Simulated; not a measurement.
# Sc4S8ZnIn2, a composed functional: a self-consistent calculation at fixed positions

Program: an electronic-structure code (development build), plane waves with its own PAW datasets. The cell is a stack of two films. It was generated, and needn't be a real material.

## Input

Lengths are in Å, energies in eV and positions fractional. Keys for the starting density, mixing and convergence are left out.

```yaml
crystal:
  lattice:
    - [3.813292, 0.016134, -0.093617]
    - [-1.892673, 3.264556, -0.03354]
    - [-0.616683, -0.61116, 24.854655]
  atoms:
    - { symbol: Sc, position: [0.020952, 0.173627, 0.027416] }
    - { symbol: Sc, position: [0.347104, 0.797259, 0.140937] }
    - { symbol: Sc, position: [0.691843, 0.514058, 0.25727] }
    - { symbol: Sc, position: [0.002838, 0.157095, 0.370367] }
    - { symbol: S, position: [0.675761, 0.482313, 0.0829] }
    - { symbol: S, position: [0.003943, 0.13567, 0.19656] }
    - { symbol: S, position: [0.355897, 0.826712, 0.312618] }
    - { symbol: S, position: [0.650677, 0.493544, 0.427715] }
    - { symbol: S, position: [0.111266, 0.123409, 0.664175] }
    - { symbol: S, position: [0.792503, 0.470046, 0.926549] }
    - { symbol: S, position: [0.447381, 0.787586, 0.789162] }
    - { symbol: S, position: [0.790239, 0.457998, 0.53282] }
    - { symbol: Zn, position: [0.120885, 0.127926, 0.56817] }
    - { symbol: In, position: [0.761655, 0.4482, 0.725423] }
    - { symbol: In, position: [0.416781, 0.78937, 0.896153] }
kpoints:
  mp_grid: { grid: [5, 6, 1], shift: [0.0, 0.0, 0.5] }
magnetization:
  spin_polarized: false
scf:
  occupations: { method: fermi_dirac, width: 0.1206 }
  lower_state_search: "off"
hamiltonian:
  pseudopotentials: { kind: paw }
  xc: { exchange: r2scan, correlation: pbesol }
basis:
  ecutwfc: 500
```

## Result

- Free energy: -30435.9654 eV per cell, -2029.0644 eV per atom (its zero depends on the PAW datasets)
- Energy extrapolated to zero smearing: -30435.8337 eV per cell
- Valence electrons: 130
- k-points at the start of the run: 16
- Spin: not polarised

Electrons near each atom are the smooth valence density's integral over a sphere (radii in Å: Sc 1.40, S 1.32, Zn 1.40, In 1.40). The spheres may overlap, only waves up to 11 Å⁻¹ are summed, and the values aren't ionic charges.

| Atom | Electrons |
|---|---|
| Sc 1 | 9.48 |
| Sc 2 | 9.64 |
| Sc 3 | 9.60 |
| Sc 4 | 9.54 |
| S 5 | 5.61 |
| S 6 | 5.61 |
| S 7 | 5.63 |
| S 8 | 5.32 |
| S 9 | 5.36 |
| S 10 | 5.69 |
| S 11 | 5.33 |
| S 12 | 5.36 |
| Zn 13 | 11.35 |
| In 14 | 11.27 |
| In 15 | 11.76 |

Long-wave Fourier components of the smooth valence density, as its integral over the cell times exp(-iG·r), in electrons:

| h k l | d, Å | Re | Im |
|---|---|---|---|
| 0 0 1 | 24.810 | 4.38 | -5.51 |
| 0 0 2 | 12.405 | -5.33 | -3.05 |
| 0 0 3 | 8.270 | 4.11 | 3.90 |
| 0 0 4 | 6.202 | -3.98 | -2.32 |
| 0 0 5 | 4.962 | -8.87 | 15.9 |
| 0 0 6 | 4.135 | -20.1 | -22.4 |
| 0 0 7 | 3.544 | 11.5 | -3.84 |
| 1 0 -1 | 3.302 | -11.4 | -0.41 |
| 1 0 0 | 3.301 | 5.98 | 3.32 |
| 1 -1 0 | 3.282 | 4.44 | 0.71 |
| 0 1 0 | 3.270 | -3.20 | -6.06 |
| 0 1 -1 | 3.262 | -1.74 | 16.1 |
| 1 -1 -1 | 3.261 | -18.9 | 14.2 |
| 1 -1 1 | 3.247 | -12.0 | 4.92 |

This state isn't known to be the ground state.
